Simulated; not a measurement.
# Pb2V6, PBE: a self-consistent calculation at fixed positions

Program: an electronic-structure code (development build), plane waves with its own PAW datasets. The cell is strained, with displaced atoms. It was generated, and needn't be a real material.

## Input

Lengths are in Å, energies in eV and positions fractional. Keys for the starting density, mixing and convergence are left out.

```yaml
crystal:
  lattice:
    - [5.033825, -0.013941, -0.017017]
    - [-0.013941, 5.054211, -0.0288]
    - [-0.017017, -0.0288, 4.938479]
  atoms:
    - { symbol: Pb, position: [0.004144, 0.988294, 0.013579] }
    - { symbol: Pb, position: [0.538143, 0.513579, 0.520367] }
    - { symbol: V, position: [0.225335, 0.978775, 0.455178] }
    - { symbol: V, position: [0.490247, 0.762111, 0.970164] }
    - { symbol: V, position: [0.762302, 0.003291, 0.492493] }
    - { symbol: V, position: [0.482766, 0.259585, 0.005322] }
    - { symbol: V, position: [0.001284, 0.505718, 0.749309] }
    - { symbol: V, position: [0.019143, 0.511439, 0.238055] }
kpoints:
  mp_grid: { grid: [4, 4, 4], shift: [0.5, 0.0, 0.0] }
magnetization:
  spin_polarized: false
scf:
  occupations: { method: fermi_dirac }
  lower_state_search: "off"
hamiltonian:
  pseudopotentials: { kind: paw }
  xc: pbe
basis:
  ecutwfc: 420
```

## Result

- Free energy: -41284.2386 eV per cell, -5160.5298 eV per atom (its zero depends on the PAW datasets)
- Energy extrapolated to zero smearing: -41284.0763 eV per cell
- Valence electrons: 106
- k-points at the start of the run: 32
- Spin: not polarised

Electrons near each atom are the smooth valence density's integral over a sphere (radii in Å: Pb 1.40, V 1.40). The spheres may overlap, only waves up to 11 Å⁻¹ are summed, and the values aren't ionic charges.

| Atom | Electrons |
|---|---|
| Pb 1 | 12.60 |
| Pb 2 | 12.53 |
| V 3 | 12.42 |
| V 4 | 12.36 |
| V 5 | 12.35 |
| V 6 | 12.24 |
| V 7 | 12.35 |
| V 8 | 12.36 |

Long-wave Fourier components of the smooth valence density, as the integral over the cell of the density times exp(-iG·r), in electrons:

| h k l | d, Å | Re | Im |
|---|---|---|---|
| 0 1 0 | 5.054 | 0.14 | 4.16 |
| 1 0 0 | 5.034 | 2.87 | -0.86 |
| 0 0 1 | 4.938 | 1.06 | -1.39 |
| 1 -1 0 | 3.576 | -0.24 | -2.02 |
| 1 1 0 | 3.557 | 1.57 | 0.15 |
| 0 1 -1 | 3.553 | 0.01 | 3.59 |
| 1 0 -1 | 3.537 | 0.63 | -0.78 |
| 1 0 1 | 3.513 | -6.21 | -8.00 |
| 0 1 1 | 3.512 | -2.88 | -5.99 |
| 1 1 -1 | 2.904 | -5.30 | 2.90 |
| 1 -1 1 | 2.901 | -3.89 | -0.02 |
| 1 -1 -1 | 2.892 | 2.07 | 0.10 |
| 1 1 1 | 2.868 | -2.22 | 1.65 |
| 0 2 0 | 2.527 | 26.5 | 1.86 |

This state isn't known to be the ground state.
